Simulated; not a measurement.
# Si2Tb5B, r2SCAN: a self-consistent calculation at fixed positions

Program: an electronic-structure code (development build), plane waves with its own PAW datasets. The cell is a crystal's, with a point defect. It was generated, and needn't be a real material.

## Input

Lengths are in Å, energies in eV and positions fractional. Keys for the starting density, mixing and convergence are left out.

```yaml
crystal:
  lattice:
    - [3.813776, 7.016675, -0.096939]
    - [-4.040291, 7.147453, -0.244667]
    - [0.072495, -0.096785, 3.954883]
  atoms:
    - { symbol: Si, position: [0.305491, 0.345997, 0.4849] }
    - { symbol: Si, position: [0.683835, 0.668791, 0.505499] }
    - { symbol: Tb, position: [0.586015, 0.405853, 0.983369] }
    - { symbol: Tb, position: [0.99738, 0.588474, 0.012813] }
    - { symbol: Tb, position: [0.251334, 0.749847, 0.512298] }
    - { symbol: Tb, position: [0.763057, 0.977278, 0.500931] }
    - { symbol: Tb, position: [0.00408, 0.248267, 0.53805] }
    - { symbol: B, position: [0.992467, 0.991832, 0.006107] }
kpoints:
  mp_grid: { grid: [3, 3, 5], shift: [0.5, 0.0, 0.0] }
magnetization:
  spin_polarized: false
scf:
  occupations: { method: fermi_dirac, width: 0.022 }
hamiltonian:
  pseudopotentials: { kind: paw }
  xc: r2scan
basis:
  ecutwfc: 500
```

## Result

- Free energy: -51191.5857 eV per cell, -6398.9482 eV per atom (its zero depends on the PAW datasets)
- Energy extrapolated to zero smearing: -51191.5617 eV per cell
- Valence electrons: 106
- k-points at the start of the run: 23
- Spin: not polarised

Electrons near each atom are the smooth valence density's integral over a sphere (radii in Å: Si 1.40, Tb 1.40, B 1.15). The spheres may overlap, only waves up to 11 Å⁻¹ are summed, and the values aren't ionic charges.

| Atom | Electrons |
|---|---|
| Si 1 | 3.18 |
| Si 2 | 3.18 |
| Tb 3 | 16.78 |
| Tb 4 | 16.86 |
| Tb 5 | 16.83 |
| Tb 6 | 16.83 |
| Tb 7 | 16.81 |
| B 8 | 2.46 |

Long-wave Fourier components of the smooth valence density, as its integral over the cell times exp(-iG·r), in electrons:

| h k l | d, Å | Re | Im |
|---|---|---|---|
| 1 1 0 | 7.073 | 16.9 | 9.76 |
| 0 1 0 | 6.955 | -12.3 | 2.22 |
| 1 0 0 | 6.773 | 20.8 | 8.48 |
| 1 2 0 | 4.099 | -15.2 | 6.92 |
| 2 1 0 | 3.987 | -32.6 | -13.4 |
| 0 0 1 | 3.950 | -15.5 | 4.53 |
| 1 -1 0 | 3.924 | -9.90 | 7.63 |
| 2 2 0 | 3.537 | 7.08 | -10.9 |
| 1 1 -1 | 3.521 | -10.0 | 3.90 |
| 0 1 -1 | 3.519 | -34.0 | -2.41 |
| 0 2 0 | 3.478 | -2.17 | 4.06 |
| 1 0 1 | 3.424 | -8.50 | 7.87 |
| 1 0 -1 | 3.400 | -8.72 | 6.18 |
| 2 0 0 | 3.386 | 5.66 | -8.93 |

This state isn't known to be the ground state.
